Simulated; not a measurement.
# Ag2C6Rb2, PBE with spin-orbit coupling: a self-consistent calculation at fixed positions

Program: an electronic-structure code (development build), plane waves with its own PAW datasets. The cell is a known structure type with other elements put in, at an estimated volume. It was generated, and needn't be a real material.

## Input

Lengths are in Å, energies in eV and positions fractional. Keys for the starting density, mixing and convergence are left out.

```yaml
crystal:
  lattice:
    - [-3.033153, 3.033153, 4.041012]
    - [3.033153, -3.033153, 4.041012]
    - [3.033153, 3.033153, -4.041012]
  atoms:
    - { symbol: Ag, position: [0.5, 0.0, 0.5] }
    - { symbol: Ag, position: [0.0, 0.5, 0.5] }
    - { symbol: C, position: [0.75, 0.25, 0.5] }
    - { symbol: C, position: [0.25, 0.75, 0.5] }
    - { symbol: Rb, position: [0.25, 0.25, 0.0] }
    - { symbol: Rb, position: [0.75, 0.75, 0.0] }
    - { symbol: C, position: [0.73, 0.23, 0.96] }
    - { symbol: C, position: [0.23, 0.27, 0.5] }
    - { symbol: C, position: [0.27, 0.77, 0.04] }
    - { symbol: C, position: [0.77, 0.73, 0.5] }
kpoints:
  mp_grid: { grid: [4, 4, 4], shift: [0.5, 0.5, 0.5] }
magnetization:
  noncollinear: true
  spin_orbit: true
scf:
  occupations: { method: fermi_dirac }
hamiltonian:
  pseudopotentials: { kind: paw_fr }
  xc: pbe
basis:
  ecutwfc: 420
```

## Result

- Free energy: -23195.4768 eV per cell, -2319.5477 eV per atom (its zero depends on the PAW datasets)
- Energy extrapolated to zero smearing: -23195.2756 eV per cell
- Valence electrons: 80
- k-points at the start of the run: 64 (the crystal's symmetry wasn't imposed)
- Spin: spinor wavefunctions, with every site's spin moment under 0.01 μB

Electrons near each atom are the smooth valence density's integral over a sphere (radii in Å: Ag 1.40, C 1.06, Rb 1.40). The spheres may overlap, only waves up to 11 Å⁻¹ are summed, and the values aren't ionic charges.

| Atom | Electrons |
|---|---|
| Ag 1 | 18.89 |
| Ag 2 | 18.89 |
| C 3 | 3.43 |
| C 4 | 3.43 |
| Rb 5 | 7.58 |
| Rb 6 | 7.58 |
| C 7 | 3.35 |
| C 8 | 3.35 |
| C 9 | 3.35 |
| C 10 | 3.35 |

Long-wave Fourier components of the smooth valence density, as its integral over the cell times exp(-iG·r), in electrons:

| h k l | d, Å | Re | Im |
|---|---|---|---|
| 0 0 1 | 4.290 | -24.7 | 0.00 |
| 1 -1 0 | 4.290 | -24.7 | 0.00 |
| 1 1 -1 | 4.041 | 24.0 | 0.00 |
| 1 -1 1 | 3.033 | 29.3 | 0.00 |
| 1 -1 -1 | 3.033 | 29.3 | 0.00 |
| 0 2 -1 | 2.941 | -28.4 | 0.00 |
| 1 1 0 | 2.941 | -28.4 | 0.00 |
| 1 1 -2 | 2.941 | -28.4 | 0.00 |
| 2 0 -1 | 2.941 | -28.4 | 0.00 |
| 0 1 1 | 2.572 | 1.76 | 0.00 |
| 0 1 -2 | 2.572 | -1.76 | 0.00 |
| 1 0 1 | 2.572 | -1.76 | 0.00 |
| 1 0 -2 | 2.572 | 1.76 | 0.00 |
| 1 -2 0 | 2.572 | -1.76 | 0.00 |

A later search on this cell and these settings reached a state 96 meV per atom lower, so the state above isn't the ground state.
